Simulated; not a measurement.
# Ru4B6, HSE06: a self-consistent calculation at fixed positions

Program: an electronic-structure code (development build), plane waves with its own PAW datasets. The cell matches entry 1510952 of the Crystallography Open Database, at 1.041 times its volume per atom.

## Input

Lengths are in Å, energies in eV and positions fractional. Keys for the starting density, mixing and convergence are left out.

```yaml
crystal:
  lattice:
    - [1.472188, 2.549903, 0.0]
    - [-1.472188, 2.549903, 0.0]
    - [0.0, 0.0, 12.985718]
  atoms:
    - { symbol: Ru, position: [0.3333, 0.3334, 0.13985] }
    - { symbol: Ru, position: [0.6666, 0.6667, 0.63985] }
    - { symbol: Ru, position: [0.3333, 0.3334, 0.36015] }
    - { symbol: Ru, position: [0.6667, 0.6667, 0.86015] }
    - { symbol: B, position: [0.3333, 0.3334, 0.9722] }
    - { symbol: B, position: [0.6666, 0.6667, 0.4722] }
    - { symbol: B, position: [0.3333, 0.3334, 0.5278] }
    - { symbol: B, position: [0.6667, 0.6667, 0.0278] }
    - { symbol: B, position: [0.3333, 0.3334, 0.75] }
    - { symbol: B, position: [0.6666, 0.6667, 0.25] }
kpoints:
  mp_grid: { grid: [4, 4, 1], shift: [0, 0, 0] }
magnetization:
  spin_polarized: false
scf:
  occupations: { method: fermi_dirac }
hamiltonian:
  pseudopotentials: { kind: paw }
  xc: hse06
basis:
  ecutwfc: 420
```

## Result

The hybrid ran on the mesh above. Its free energy and density were then corrected to a 7×7×2 mesh, by adding the change that a PBE run showed between the two meshes.

- Free energy: -24461.3002 eV per cell, -2446.1300 eV per atom (its zero depends on the PAW datasets)
- Valence electrons: 82
- k-points at the start of the run: 10
- Spin: not polarised

Electrons near each atom are the smooth valence density's integral over a sphere (radii in Å: Ru 1.40, B 1.15). The spheres may overlap, only waves up to 11 Å⁻¹ are summed, and the values aren't ionic charges.

| Atom | Electrons |
|---|---|
| Ru 1 | 15.62 |
| Ru 2 | 15.62 |
| Ru 3 | 15.62 |
| Ru 4 | 15.62 |
| B 5 | 3.26 |
| B 6 | 3.26 |
| B 7 | 3.26 |
| B 8 | 3.26 |
| B 9 | 3.00 |
| B 10 | 3.00 |

Long-wave Fourier components of the smooth valence density, as its integral over the cell times exp(-iG·r), in electrons:

| h k l | d, Å | Re | Im |
|---|---|---|---|
| 0 0 2 | 6.493 | -6.11 | 0.00 |
| 0 0 4 | 3.246 | -30.8 | 0.00 |
| 0 1 0 | 2.550 | -19.2 | 0.01 |
| 1 0 0 | 2.550 | -19.2 | 0.00 |
| 1 1 0 | 2.550 | -19.2 | 0.00 |
| 0 1 1 | 2.502 | -18.9 | 0.01 |
| 0 1 -1 | 2.502 | 18.9 | -0.01 |
| 1 0 1 | 2.502 | -18.9 | 0.00 |
| 1 0 -1 | 2.502 | 18.9 | 0.00 |
| 1 1 1 | 2.502 | 18.9 | 0.00 |
| 1 1 -1 | 2.502 | -18.9 | 0.01 |
| 0 1 2 | 2.373 | 1.92 | 0.00 |
| 0 1 -2 | 2.373 | 1.92 | 0.00 |
| 1 0 2 | 2.373 | 1.92 | 0.00 |

This state isn't known to be the ground state.
